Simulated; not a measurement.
# Ag4Sm4, r2SCAN: a self-consistent calculation at fixed positions

Program: an electronic-structure code (development build), plane waves with its own PAW datasets. The cell is strained, with displaced atoms. It was generated, and needn't be a real material.

## Input

Lengths are in Å, energies in eV and positions fractional. Keys for the starting density, mixing and convergence are left out.

```yaml
crystal:
  lattice:
    - [3.729486, 0.025032, -3.695069]
    - [0.053565, 7.391035, 0.0035]
    - [3.739937, 0.028532, 3.70552]
  atoms:
    - { symbol: Ag, position: [0.960653, 0.009625, 0.031832] }
    - { symbol: Ag, position: [0.947778, 0.512435, 0.94775] }
    - { symbol: Ag, position: [0.50813, 0.974551, 0.426982] }
    - { symbol: Ag, position: [0.506103, 0.484554, 0.539461] }
    - { symbol: Sm, position: [0.010862, 0.255871, 0.551141] }
    - { symbol: Sm, position: [0.025876, 0.723238, 0.525267] }
    - { symbol: Sm, position: [0.497244, 0.264814, 0.943532] }
    - { symbol: Sm, position: [0.52139, 0.768142, 0.967429] }
kpoints:
  mp_grid: { grid: [4, 3, 4], shift: [0.5, 0.5, 0.0] }
magnetization:
  spin_polarized: false
scf:
  occupations: { method: fermi_dirac }
  lower_state_search: standard
hamiltonian:
  pseudopotentials: { kind: paw }
  xc: r2scan
basis:
  ecutwfc: 500
```

## Result

- Free energy: -63429.0624 eV per cell, -7928.6328 eV per atom (its zero depends on the PAW datasets)
- Energy extrapolated to zero smearing: -63428.7536 eV per cell
- Valence electrons: 140
- k-points at the start of the run: 24
- Spin: not polarised

Electrons near each atom are the smooth valence density's integral over a sphere (radii in Å: Ag 1.40, Sm 1.40). The spheres may overlap, only waves up to 11 Å⁻¹ are summed, and the values aren't ionic charges.

| Atom | Electrons |
|---|---|
| Ag 1 | 18.12 |
| Ag 2 | 18.25 |
| Ag 3 | 18.12 |
| Ag 4 | 18.23 |
| Sm 5 | 13.74 |
| Sm 6 | 13.73 |
| Sm 7 | 13.77 |
| Sm 8 | 13.74 |

Long-wave Fourier components of the smooth valence density, as its integral over the cell times exp(-iG·r), in electrons:

| h k l | d, Å | Re | Im |
|---|---|---|---|
| 0 1 0 | 7.391 | -2.72 | 1.19 |
| 0 0 1 | 5.264 | 0.76 | 11.8 |
| 1 0 0 | 5.250 | -1.43 | 9.42 |
| 0 1 1 | 4.310 | 8.69 | -19.5 |
| 1 1 0 | 4.299 | -2.92 | -1.33 |
| 0 1 -1 | 4.266 | -0.01 | 18.7 |
| 1 -1 0 | 4.261 | -1.11 | 0.41 |
| 1 0 1 | 3.734 | 13.7 | 14.0 |
| 1 0 -1 | 3.700 | 14.4 | 6.51 |
| 0 2 0 | 3.695 | 16.2 | 4.97 |
| 1 1 1 | 3.353 | -0.18 | 1.16 |
| 1 -1 1 | 3.314 | 7.70 | 1.13 |
| 1 -1 -1 | 3.310 | -0.32 | -4.11 |
| 1 1 -1 | 3.308 | -1.77 | -2.57 |

This state isn't known to be the ground state.
